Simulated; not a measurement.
# O6PtK2H6, r2SCAN: a self-consistent calculation at fixed positions

Program: an electronic-structure code (development build), plane waves with its own PAW datasets. The cell is a known structure type with other elements put in, at an estimated volume. It was generated, and needn't be a real material.

## Input

Lengths are in Å, energies in eV and positions fractional. Keys for the starting density, mixing and convergence are left out.

```yaml
crystal:
  lattice:
    - [3.140874, 5.44015, 0.0]
    - [-3.140874, 5.44015, 0.0]
    - [0.0, 0.0, 5.122572]
  atoms:
    - { symbol: O, position: [0.296, 0.727, 0.256] }
    - { symbol: O, position: [0.977, 0.296, 0.256] }
    - { symbol: O, position: [0.727, 0.977, 0.256] }
    - { symbol: O, position: [0.704, 0.273, 0.744] }
    - { symbol: O, position: [0.023, 0.704, 0.744] }
    - { symbol: O, position: [0.273, 0.023, 0.744] }
    - { symbol: Pt, position: [0.0, 0.0, 0.0] }
    - { symbol: K, position: [0.3333, 0.3334, 0.0] }
    - { symbol: K, position: [0.6667, 0.6666, 0.0] }
    - { symbol: H, position: [0.346, 0.803, 0.404] }
    - { symbol: H, position: [0.851, 0.346, 0.404] }
    - { symbol: H, position: [0.803, 0.851, 0.404] }
    - { symbol: H, position: [0.654, 0.197, 0.596] }
    - { symbol: H, position: [0.149, 0.654, 0.596] }
    - { symbol: H, position: [0.197, 0.149, 0.596] }
kpoints:
  mp_grid: { grid: [4, 4, 4], shift: [0.0, 0.0, 0.5] }
magnetization:
  spin_polarized: false
scf:
  occupations: { method: fermi_dirac }
  lower_state_search: "off"
hamiltonian:
  pseudopotentials: { kind: paw }
  xc: r2scan
basis:
  ecutwfc: 500
```

## Result

- Free energy: -19128.3463 eV per cell, -1275.2231 eV per atom (its zero depends on the PAW datasets)
- Energy extrapolated to zero smearing: -19128.3462 eV per cell
- Valence electrons: 78
- k-points at the start of the run: 32
- Spin: not polarised

Electrons near each atom are the smooth valence density's integral over a sphere (radii in Å: O 0.95, Pt 1.40, K 1.40, H 0.66). The spheres may overlap, only waves up to 11 Å⁻¹ are summed, and the values aren't ionic charges.

| Atom | Electrons |
|---|---|
| O 1 | 5.73 |
| O 2 | 5.73 |
| O 3 | 5.73 |
| O 4 | 5.73 |
| O 5 | 5.73 |
| O 6 | 5.73 |
| Pt 7 | 16.54 |
| K 8 | 7.94 |
| K 9 | 7.94 |
| H 10 | 0.91 |
| H 11 | 0.91 |
| H 12 | 0.91 |
| H 13 | 0.91 |
| H 14 | 0.91 |
| H 15 | 0.91 |

Long-wave Fourier components of the smooth valence density, as the integral over the cell of the density times exp(-iG·r), in electrons:

| h k l | d, Å | Re | Im |
|---|---|---|---|
| 0 1 0 | 5.440 | 14.6 | 0.00 |
| 1 0 0 | 5.440 | 14.6 | 0.00 |
| 1 1 0 | 5.440 | 14.6 | 0.00 |
| 0 0 1 | 5.123 | 24.0 | 0.00 |
| 0 1 1 | 3.729 | 8.23 | 0.00 |
| 0 1 -1 | 3.729 | 3.44 | 0.00 |
| 1 0 1 | 3.729 | 8.23 | 0.00 |
| 1 0 -1 | 3.729 | 3.44 | 0.00 |
| 1 1 1 | 3.729 | 3.44 | 0.00 |
| 1 1 -1 | 3.729 | 8.23 | 0.00 |
| 1 -1 0 | 3.141 | 8.21 | 0.00 |
| 1 2 0 | 3.141 | 8.21 | 0.00 |
| 2 1 0 | 3.141 | 8.21 | 0.00 |
| 0 2 0 | 2.720 | -3.23 | 0.00 |

This state isn't known to be the ground state.
